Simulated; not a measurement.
# VOTa3, PBE with spin-orbit coupling: a self-consistent calculation at fixed positions

Program: an electronic-structure code (development build), plane waves with its own PAW datasets. The cell is a known structure type with other elements put in, then strained and with its atoms displaced. It was generated, and needn't be a real material.

## Input

Lengths are in Å, energies in eV and positions fractional. Keys for the starting density, mixing and convergence are left out.

```yaml
crystal:
  lattice:
    - [4.28871, 0.01833, -0.019215]
    - [0.01833, 4.272798, -0.019067]
    - [-0.019215, -0.019067, 4.299863]
  atoms:
    - { symbol: V, position: [0.991404, 0.965112, 0.973629], spin: 2, spin_axis: [-0.02093, -0.49119, -0.8708] }
    - { symbol: O, position: [0.464677, 0.510698, 0.506432] }
    - { symbol: Ta, position: [0.963654, 0.48492, 0.495939] }
    - { symbol: Ta, position: [0.514, 0.000772, 0.501614] }
    - { symbol: Ta, position: [0.499668, 0.507852, 0.971757] }
kpoints:
  mp_grid: { grid: [4, 4, 4], shift: [0.5, 0.5, 0.5] }
magnetization:
  noncollinear: true
  spin_orbit: true
scf:
  occupations: { method: fermi_dirac }
hamiltonian:
  pseudopotentials: { kind: paw_fr }
  xc: pbe
basis:
  ecutwfc: 420
```

## Result

- Free energy: -33343.7970 eV per cell, -6668.7594 eV per atom (its zero depends on the PAW datasets)
- Energy extrapolated to zero smearing: -33343.7108 eV per cell
- Valence electrons: 58
- k-points at the start of the run: 64
- Spin: spinor wavefunctions
- Total spin moment of the cell: about (-0.1, -0.1, -0.4) μB

Electrons near each atom are the smooth valence density's integral over a sphere (radii in Å: V 1.40, O 0.95, Ta 1.40). The spheres may overlap, only waves up to 11 Å⁻¹ are summed, and the values aren't ionic charges. The spin moments are the program's own, under a smooth weight round each atom that overlaps its neighbours', so an atom can show some of a neighbour's spin and they needn't add up to the total.

| Atom | Electrons | Spin moment (x, y, z), μB |
|---|---|---|
| V 1 | 12.03 | -0.12, -0.12, -0.43 |
| O 2 | 5.90 | 0.00, 0.00, 0.01 |
| Ta 3 | 11.34 | 0.01, 0.01, 0.02 |
| Ta 4 | 11.34 | 0.01, 0.01, 0.02 |
| Ta 5 | 11.38 | 0.01, 0.01, 0.02 |

Long-wave Fourier components of the smooth valence density, as its integral over the cell times exp(-iG·r), in electrons:

| h k l | d, Å | Re | Im |
|---|---|---|---|
| 0 0 1 | 4.300 | -4.04 | 3.43 |
| 1 0 0 | 4.288 | -3.84 | 2.35 |
| 0 1 0 | 4.273 | -3.92 | 2.14 |
| 1 0 -1 | 3.050 | 5.99 | -0.53 |
| 0 1 -1 | 3.044 | 6.12 | 2.31 |
| 1 1 0 | 3.040 | 5.98 | 1.10 |
| 1 0 1 | 3.023 | 5.99 | -0.96 |
| 0 1 1 | 3.017 | 5.32 | 2.73 |
| 1 -1 0 | 3.014 | 5.72 | -0.16 |
| 1 1 -1 | 2.497 | 18.2 | -0.05 |
| 1 -1 -1 | 2.468 | 18.0 | -4.00 |
| 1 -1 1 | 2.468 | 18.1 | 0.53 |
| 1 1 1 | 2.467 | 17.2 | 4.43 |
| 0 0 2 | 2.150 | 20.7 | 3.27 |

This state isn't known to be the ground state.
